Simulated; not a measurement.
# Si2S2O7, a composed functional: a self-consistent calculation at fixed positions

Program: an electronic-structure code (development build), plane waves with its own PAW datasets. The cell is a crystal's, with a point defect. It was generated, and needn't be a real material.

## Input

Lengths are in Å, energies in eV and positions fractional. Keys for the starting density, mixing and convergence are left out.

```yaml
crystal:
  lattice:
    - [-2.994819, -0.021484, 3.404652]
    - [-0.058805, -6.627348, -0.009615]
    - [2.955631, 0.031086, 3.369568]
  atoms:
    - { symbol: Si, position: [0.363144, 0.731298, 0.61535] }
    - { symbol: Si, position: [0.651692, 0.238082, 0.35305] }
    - { symbol: S, position: [0.862645, 0.75065, 0.150994] }
    - { symbol: S, position: [0.158484, 0.238132, 0.859548] }
    - { symbol: O, position: [0.705797, 0.933573, 0.311201] }
    - { symbol: O, position: [0.683403, 0.549418, 0.248631] }
    - { symbol: O, position: [0.33754, 0.43388, 0.68933] }
    - { symbol: O, position: [0.146185, 0.731244, 0.218867] }
    - { symbol: O, position: [0.188405, 0.25204, 0.17882] }
    - { symbol: O, position: [0.781791, 0.736179, 0.82569] }
    - { symbol: O, position: [0.833204, 0.240589, 0.839525] }
kpoints:
  mp_grid: { grid: [4, 3, 4], shift: [0.5, 0.5, 0.5] }
magnetization:
  spin_polarized: false
scf:
  occupations: { method: fermi_dirac }
  lower_state_search: "off"
hamiltonian:
  pseudopotentials: { kind: paw }
  xc: { exchange: b88, correlation: lda }
total_charge: 2
basis:
  ecutwfc: 420
```

## Result

- Free energy: -7186.4601 eV per cell, -653.3146 eV per atom (its zero depends on the PAW datasets)
- Energy extrapolated to zero smearing: -7186.3917 eV per cell
- Valence electrons: 60
- k-points at the start of the run: 24
- Spin: not polarised

Electrons near each atom are the smooth valence density's integral over a sphere (radii in Å: Si 1.40, S 1.32, O 0.95). The spheres may overlap, only waves up to 11 Å⁻¹ are summed, and the values aren't ionic charges.

| Atom | Electrons |
|---|---|
| Si 1 | 2.65 |
| Si 2 | 2.58 |
| S 3 | 9.54 |
| S 4 | 7.97 |
| O 5 | 5.87 |
| O 6 | 5.77 |
| O 7 | 5.69 |
| O 8 | 6.08 |
| O 9 | 5.89 |
| O 10 | 5.78 |
| O 11 | 5.83 |

Long-wave Fourier components of the smooth valence density, as its integral over the cell times exp(-iG·r), in electrons:

| h k l | d, Å | Re | Im |
|---|---|---|---|
| 0 1 0 | 6.627 | -6.06 | 1.70 |
| 1 0 0 | 4.496 | 4.57 | 5.79 |
| 0 0 1 | 4.444 | 6.56 | -6.22 |
| 1 1 0 | 3.740 | -6.08 | 3.91 |
| 0 1 -1 | 3.717 | -8.22 | 1.18 |
| 1 -1 0 | 3.701 | 11.9 | 4.44 |
| 0 1 1 | 3.665 | 8.11 | -4.96 |
| 1 0 1 | 3.387 | 8.99 | 0.33 |
| 0 2 0 | 3.313 | -15.5 | 1.07 |
| 1 -1 1 | 3.019 | -3.29 | -0.94 |
| 1 1 1 | 3.012 | -2.72 | -1.29 |
| 1 0 -1 | 2.975 | 5.26 | 2.22 |
| 1 1 -1 | 2.732 | -2.73 | -6.17 |
| 1 -1 -1 | 2.696 | 6.91 | -2.57 |

This state isn't known to be the ground state.
